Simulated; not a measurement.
# Cs2FeIn6Na, a composed functional: a self-consistent calculation at fixed positions

Program: an electronic-structure code (development build), plane waves with its own PAW datasets. The cell is a known structure type with other elements put in, at an estimated volume. It was generated, and needn't be a real material.

## Input

Lengths are in Å, energies in eV and positions fractional. Keys for the starting density, mixing and convergence are left out.

```yaml
crystal:
  lattice:
    - [0.0, 5.17179764, 5.17179764]
    - [5.17179764, 0.0, 5.17179764]
    - [5.17179764, 5.17179764, 0.0]
  atoms:
    - { symbol: Cs, position: [0.75, 0.75, 0.75] }
    - { symbol: Cs, position: [0.25, 0.25, 0.25] }
    - { symbol: Fe, position: [0.0, 0.0, 0.0] }
    - { symbol: In, position: [0.7696, 0.7696, 0.2304] }
    - { symbol: In, position: [0.2304, 0.2304, 0.7696] }
    - { symbol: In, position: [0.2304, 0.7696, 0.7696] }
    - { symbol: In, position: [0.7696, 0.2304, 0.2304] }
    - { symbol: In, position: [0.7696, 0.2304, 0.7696] }
    - { symbol: In, position: [0.2304, 0.7696, 0.2304] }
    - { symbol: Na, position: [0.5, 0.5, 0.5] }
kpoints:
  mp_grid: { grid: [3, 3, 3], shift: [0.0, 0.0, 0.0] }
magnetization:
  spin_polarized: false
scf:
  occupations: { method: gaussian, width: 0.146 }
  lower_state_search: "off"
hamiltonian:
  pseudopotentials: { kind: paw }
  xc: { exchange: { b88: 0.83, rpw86: 0.17 }, correlation: lda }
basis:
  ecutwfc: 420
```

## Result

- Free energy: -51608.8814 eV per cell, -5160.8881 eV per atom (its zero depends on the PAW datasets)
- Energy extrapolated to zero smearing: -51608.8398 eV per cell
- Valence electrons: 121
- k-points at the start of the run: 4
- Spin: not polarised

Electrons near each atom are the smooth valence density's integral over a sphere (radii in Å: Cs 1.40, Fe 1.40, In 1.40, Na 1.40). The spheres may overlap, only waves up to 11 Å⁻¹ are summed, and the values aren't ionic charges.

| Atom | Electrons |
|---|---|
| Cs 1 | 6.76 |
| Cs 2 | 6.76 |
| Fe 3 | 16.46 |
| In 4 | 11.59 |
| In 5 | 11.59 |
| In 6 | 11.59 |
| In 7 | 11.59 |
| In 8 | 11.59 |
| In 9 | 11.59 |
| Na 10 | 8.62 |

Long-wave Fourier components of the smooth valence density, as its integral over the cell times exp(-iG·r), in electrons:

| h k l | d, Å | Re | Im |
|---|---|---|---|
| 0 0 1 | 5.972 | 14.6 | 0.00 |
| 0 1 0 | 5.972 | 14.6 | 0.00 |
| 1 0 0 | 5.972 | 14.6 | 0.00 |
| 1 1 1 | 5.972 | 14.6 | 0.00 |
| 0 1 1 | 5.172 | 32.2 | 0.00 |
| 1 0 1 | 5.172 | 32.2 | 0.00 |
| 1 1 0 | 5.172 | 32.2 | 0.00 |
| 0 1 -1 | 3.657 | 11.8 | 0.00 |
| 1 0 -1 | 3.657 | 11.8 | 0.00 |
| 1 1 2 | 3.657 | 11.8 | 0.00 |
| 1 2 1 | 3.657 | 11.8 | 0.00 |
| 1 -1 0 | 3.657 | 11.8 | 0.00 |
| 2 1 1 | 3.657 | 11.8 | 0.00 |
| 0 1 2 | 3.119 | 3.31 | 0.00 |

This state isn't known to be the ground state.
